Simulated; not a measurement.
# OsLi, r2SCAN0: a self-consistent calculation at fixed positions

Program: an electronic-structure code (development build), plane waves with its own PAW datasets. The cell is a known structure type with other elements put in, at an estimated volume. It was generated, and needn't be a real material.

## Input

Lengths are in Å, energies in eV and positions fractional. Keys for the starting density, mixing and convergence are left out.

```yaml
crystal:
  lattice:
    - [2.94418874, 0.0, 0.0]
    - [0.0, 2.94418874, 0.0]
    - [0.0, 0.0, 2.94418874]
  atoms:
    - { symbol: Os, position: [0.5, 0.5, 0.5], spin: 1.4 }
    - { symbol: Li, position: [0.0, 0.0, 0.0], spin: 0.0 }
  symmetry: { detect: false, time_reversal: true }
kpoints:
  mp_grid: { grid: [4, 4, 4], shift: [0, 0, 0] }
magnetization:
  spin_polarized: true
scf:
  occupations: { method: fermi_dirac }
hamiltonian:
  pseudopotentials: { kind: paw }
  xc: r2scan0
basis:
  ecutwfc: 500
```

## Result

The hybrid ran on the mesh above. Its free energy and density were then corrected to a 6×6×6 mesh, by adding the change that an r2SCAN run showed between the two meshes.

- Free energy: -11596.9943 eV per cell, -5798.4972 eV per atom (its zero depends on the PAW datasets)
- Valence electrons: 19
- k-points at the start of the run: 36
- Spin: collinear
- Total spin moment of the cell: about 2.2 μB

Electrons near each atom are the smooth valence density's integral over a sphere (radii in Å: Os 1.40, Li 1.40). The spheres may overlap, only waves up to 11 Å⁻¹ are summed, and the values aren't ionic charges. The spin moments are the program's own, from other spheres that don't overlap.

| Atom | Electrons | Spin moment, μB |
|---|---|---|
| Os 1 | 14.65 | 1.45 |
| Li 2 | 3.75 | -0.03 |

Long-wave Fourier components of the smooth valence density, as its integral over the cell times exp(-iG·r), in electrons:

| h k l | d, Å | Re | Im |
|---|---|---|---|
| 0 0 1 | 2.944 | -6.96 | 0.00 |
| 0 1 0 | 2.944 | -6.96 | 0.00 |
| 1 0 0 | 2.944 | -6.97 | 0.00 |
| 0 1 1 | 2.082 | 6.98 | 0.00 |
| 0 1 -1 | 2.082 | 6.98 | 0.00 |
| 1 0 1 | 2.082 | 6.98 | 0.00 |
| 1 0 -1 | 2.082 | 6.98 | 0.00 |
| 1 1 0 | 2.082 | 6.98 | 0.00 |
| 1 -1 0 | 2.082 | 6.98 | 0.00 |
| 1 1 1 | 1.700 | -2.28 | 0.00 |
| 1 1 -1 | 1.700 | -2.28 | 0.00 |
| 1 -1 1 | 1.700 | -2.28 | 0.00 |
| 1 -1 -1 | 1.700 | -2.28 | 0.00 |
| 0 0 2 | 1.472 | 3.72 | 0.00 |

This state isn't known to be the ground state.
